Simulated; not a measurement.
# S4GeHgCu2, r2SCAN: a self-consistent calculation at fixed positions

Program: an electronic-structure code (development build), plane waves with its own PAW datasets. The cell is a slab in vacuum. It was generated, and needn't be a real material.

## Input

Lengths are in Å, energies in eV and positions fractional. Keys for the starting density, mixing and convergence are left out.

```yaml
crystal:
  lattice:
    - [6.44661, 0.0, 0.0]
    - [2.362162, 5.083638, 0.0]
    - [0.0, 0.0, 16.718992]
  atoms:
    - { symbol: S, position: [0.892412, 0.328383, 0.146416] }
    - { symbol: S, position: [0.336733, 0.561836, 0.058959] }
    - { symbol: S, position: [0.049489, 0.722265, 0.278609] }
    - { symbol: S, position: [0.495864, 0.038412, 0.20516] }
    - { symbol: Ge, position: [0.182399, 0.415445, 0.179617] }
    - { symbol: Hg, position: [0.011789, 0.986831, 0.018908] }
    - { symbol: Cu, position: [0.587398, 0.713713, 0.085139] }
    - { symbol: Cu, position: [0.784886, 0.103928, 0.252422] }
kpoints:
  mp_grid: { grid: [3, 4, 1], shift: [0.0, 0.0, 0.0] }
magnetization:
  spin_polarized: false
scf:
  occupations: { method: fermi_dirac, width: 0.0283 }
  lower_state_search: "off"
hamiltonian:
  pseudopotentials: { kind: paw }
  xc: r2scan
basis:
  ecutwfc: 500
```

## Result

- Free energy: -35015.2734 eV per cell, -4376.9092 eV per atom (its zero depends on the PAW datasets)
- Energy extrapolated to zero smearing: -35015.2706 eV per cell
- Valence electrons: 96
- k-points at the start of the run: 7
- Spin: not polarised

Electrons near each atom are the smooth valence density's integral over a sphere (radii in Å: S 1.32, Ge 1.40, Hg 1.40, Cu 1.40). The spheres may overlap, only waves up to 11 Å⁻¹ are summed, and the values aren't ionic charges.

| Atom | Electrons |
|---|---|
| S 1 | 5.36 |
| S 2 | 5.29 |
| S 3 | 5.32 |
| S 4 | 5.33 |
| Ge 5 | 13.09 |
| Hg 6 | 18.47 |
| Cu 7 | 18.37 |
| Cu 8 | 18.63 |

Long-wave Fourier components of the smooth valence density, as its integral over the cell times exp(-iG·r), in electrons:

| h k l | d, Å | Re | Im |
|---|---|---|---|
| 0 0 1 | 16.719 | 50.8 | -61.3 |
| 0 0 2 | 8.360 | -6.79 | -39.8 |
| 1 0 0 | 5.846 | 12.3 | 10.8 |
| 0 0 3 | 5.573 | 1.07 | -1.83 |
| 1 0 1 | 5.519 | 14.7 | -4.91 |
| 1 0 -1 | 5.519 | -6.53 | 4.48 |
| 0 1 0 | 5.084 | 13.3 | 2.91 |
| 1 1 0 | 5.026 | 15.2 | 5.50 |
| 0 1 1 | 4.864 | -1.42 | 6.62 |
| 0 1 -1 | 4.864 | 10.8 | 15.8 |
| 1 1 1 | 4.813 | 21.4 | -13.4 |
| 1 1 -1 | 4.813 | -1.49 | -9.68 |
| 1 0 2 | 4.791 | -1.24 | -1.55 |
| 1 0 -2 | 4.791 | 0.09 | -16.0 |

This state isn't known to be the ground state.
